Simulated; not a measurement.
# Y2Cu2O2S2, a composed functional: a self-consistent calculation at fixed positions

Program: an electronic-structure code (development build), plane waves with its own PAW datasets. The cell is a known structure type with other elements put in, then strained and with its atoms displaced. It was generated, and needn't be a real material.

## Input

Lengths are in Å, energies in eV and positions fractional. Keys for the starting density, mixing and convergence are left out.

```yaml
crystal:
  lattice:
    - [3.970239, -0.028996, 0.042324]
    - [-0.028996, 3.942781, -0.005296]
    - [0.091008, -0.011387, 8.192898]
  atoms:
    - { symbol: "Y", position: [0.251164, 0.25561, 0.146757] }
    - { symbol: "Y", position: [0.753003, 0.749405, 0.855031] }
    - { symbol: Cu, position: [0.248308, 0.738792, 0.500517] }
    - { symbol: Cu, position: [0.754035, 0.253504, 0.49817] }
    - { symbol: O, position: [0.244187, 0.751366, 0.99902] }
    - { symbol: O, position: [0.745976, 0.248233, 0.00014] }
    - { symbol: S, position: [0.247572, 0.247195, 0.663824] }
    - { symbol: S, position: [0.75319, 0.759757, 0.33409] }
kpoints:
  mp_grid: { grid: [5, 5, 3], shift: [0.5, 0.5, 0.0] }
magnetization:
  spin_polarized: false
scf:
  occupations: { method: fermi_dirac }
  lower_state_search: "off"
hamiltonian:
  pseudopotentials: { kind: paw }
  xc: { exchange: { rpbe: 0.19, rpw86: 0.81 }, correlation: pbe }
basis:
  ecutwfc: 420
```

## Result

- Free energy: -24044.6510 eV per cell, -3005.5814 eV per atom (its zero depends on the PAW datasets)
- Energy extrapolated to zero smearing: -24044.6510 eV per cell
- Valence electrons: 84
- k-points at the start of the run: 38
- Spin: not polarised

Electrons near each atom are the smooth valence density's integral over a sphere (radii in Å: Y 1.40, Cu 1.40, O 0.95, S 1.32). The spheres may overlap, only waves up to 11 Å⁻¹ are summed, and the values aren't ionic charges.

| Atom | Electrons |
|---|---|
| Y 1 | 8.81 |
| Y 2 | 8.83 |
| Cu 3 | 18.64 |
| Cu 4 | 18.64 |
| O 5 | 5.71 |
| O 6 | 5.71 |
| S 7 | 5.47 |
| S 8 | 5.47 |

Long-wave Fourier components of the smooth valence density, as its integral over the cell times exp(-iG·r), in electrons:

| h k l | d, Å | Re | Im |
|---|---|---|---|
| 0 0 1 | 8.191 | -18.5 | -0.22 |
| 0 0 2 | 4.096 | 35.9 | 0.32 |
| 1 0 0 | 3.969 | 0.87 | 0.00 |
| 0 1 0 | 3.942 | -1.36 | -0.04 |
| 1 0 1 | 3.603 | -4.20 | 0.21 |
| 0 1 -1 | 3.556 | 5.45 | 0.11 |
| 0 1 1 | 3.549 | -2.93 | 0.16 |
| 1 0 -1 | 3.542 | 3.12 | -0.01 |
| 1 0 2 | 2.882 | -13.9 | 0.19 |
| 0 1 -2 | 2.844 | 12.1 | -0.21 |
| 0 1 2 | 2.837 | -14.6 | 0.26 |
| 1 0 -2 | 2.820 | 14.4 | -0.09 |
| 1 -1 0 | 2.818 | -22.6 | 0.76 |
| 1 1 0 | 2.777 | 22.6 | 1.15 |

This state isn't known to be the ground state.
